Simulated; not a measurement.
# K2F6YRb, r2SCAN: a self-consistent calculation at fixed positions

Program: an electronic-structure code (development build), plane waves with its own PAW datasets. The cell is a known structure type with other elements put in, then strained and with its atoms displaced. It was generated, and needn't be a real material.

## Input

Lengths are in Å, energies in eV and positions fractional. Keys for the starting density, mixing and convergence are left out.

```yaml
crystal:
  lattice:
    - [-0.09588, 4.783474, 4.906908]
    - [4.595537, 0.043533, 4.767494]
    - [4.660309, 4.708833, -0.021239]
  atoms:
    - { symbol: K, position: [0.263982, 0.244274, 0.243644] }
    - { symbol: K, position: [0.73884, 0.766411, 0.751098] }
    - { symbol: F, position: [0.765115, 0.232391, 0.244565] }
    - { symbol: F, position: [0.206478, 0.812399, 0.202079] }
    - { symbol: F, position: [0.229154, 0.776907, 0.776918] }
    - { symbol: F, position: [0.782931, 0.222575, 0.76419] }
    - { symbol: F, position: [0.235251, 0.242332, 0.761381] }
    - { symbol: F, position: [0.797163, 0.773596, 0.212806] }
    - { symbol: "Y", position: [0.980228, 0.998131, 0.030874] }
    - { symbol: Rb, position: [0.512332, 0.491027, 0.497146] }
kpoints:
  mp_grid: { grid: [3, 4, 4], shift: [0.5, 0.5, 0.5] }
magnetization:
  spin_polarized: false
scf:
  occupations: { method: fermi_dirac }
  lower_state_search: "off"
hamiltonian:
  pseudopotentials: { kind: paw }
  xc: r2scan
basis:
  ecutwfc: 500
```

## Result

- Free energy: -15097.2406 eV per cell, -1509.7241 eV per atom (its zero depends on the PAW datasets)
- Energy extrapolated to zero smearing: -15097.2406 eV per cell
- Valence electrons: 80
- k-points at the start of the run: 24
- Spin: not polarised

Electrons near each atom are the smooth valence density's integral over a sphere (radii in Å: K 1.40, F 0.96, Y 1.40, Rb 1.40). The spheres may overlap, only waves up to 11 Å⁻¹ are summed, and the values aren't ionic charges.

| Atom | Electrons |
|---|---|
| K 1 | 7.76 |
| K 2 | 7.76 |
| F 3 | 6.77 |
| F 4 | 6.82 |
| F 5 | 6.73 |
| F 6 | 6.74 |
| F 7 | 6.70 |
| F 8 | 6.78 |
| Y 9 | 9.49 |
| Rb 10 | 7.56 |

Long-wave Fourier components of the smooth valence density, as its integral over the cell times exp(-iG·r), in electrons:

| h k l | d, Å | Re | Im |
|---|---|---|---|
| 1 0 0 | 5.600 | 7.50 | 1.35 |
| 0 0 1 | 5.486 | 7.49 | -1.15 |
| 1 1 1 | 5.452 | 6.74 | -0.61 |
| 0 1 0 | 5.388 | 9.21 | -0.92 |
| 1 1 0 | 4.845 | 14.4 | 2.21 |
| 1 0 1 | 4.723 | 15.0 | -3.55 |
| 0 1 1 | 4.674 | 13.9 | 0.93 |
| 2 1 1 | 3.424 | 11.9 | 0.15 |
| 1 0 -1 | 3.422 | 11.0 | 1.31 |
| 0 1 -1 | 3.341 | 11.8 | 4.98 |
| 1 -1 0 | 3.332 | 11.7 | -2.27 |
| 1 1 2 | 3.312 | 10.8 | -1.17 |
| 1 2 1 | 3.308 | 10.5 | 0.96 |
| 2 1 0 | 2.955 | -0.08 | 2.98 |

This state isn't known to be the ground state.
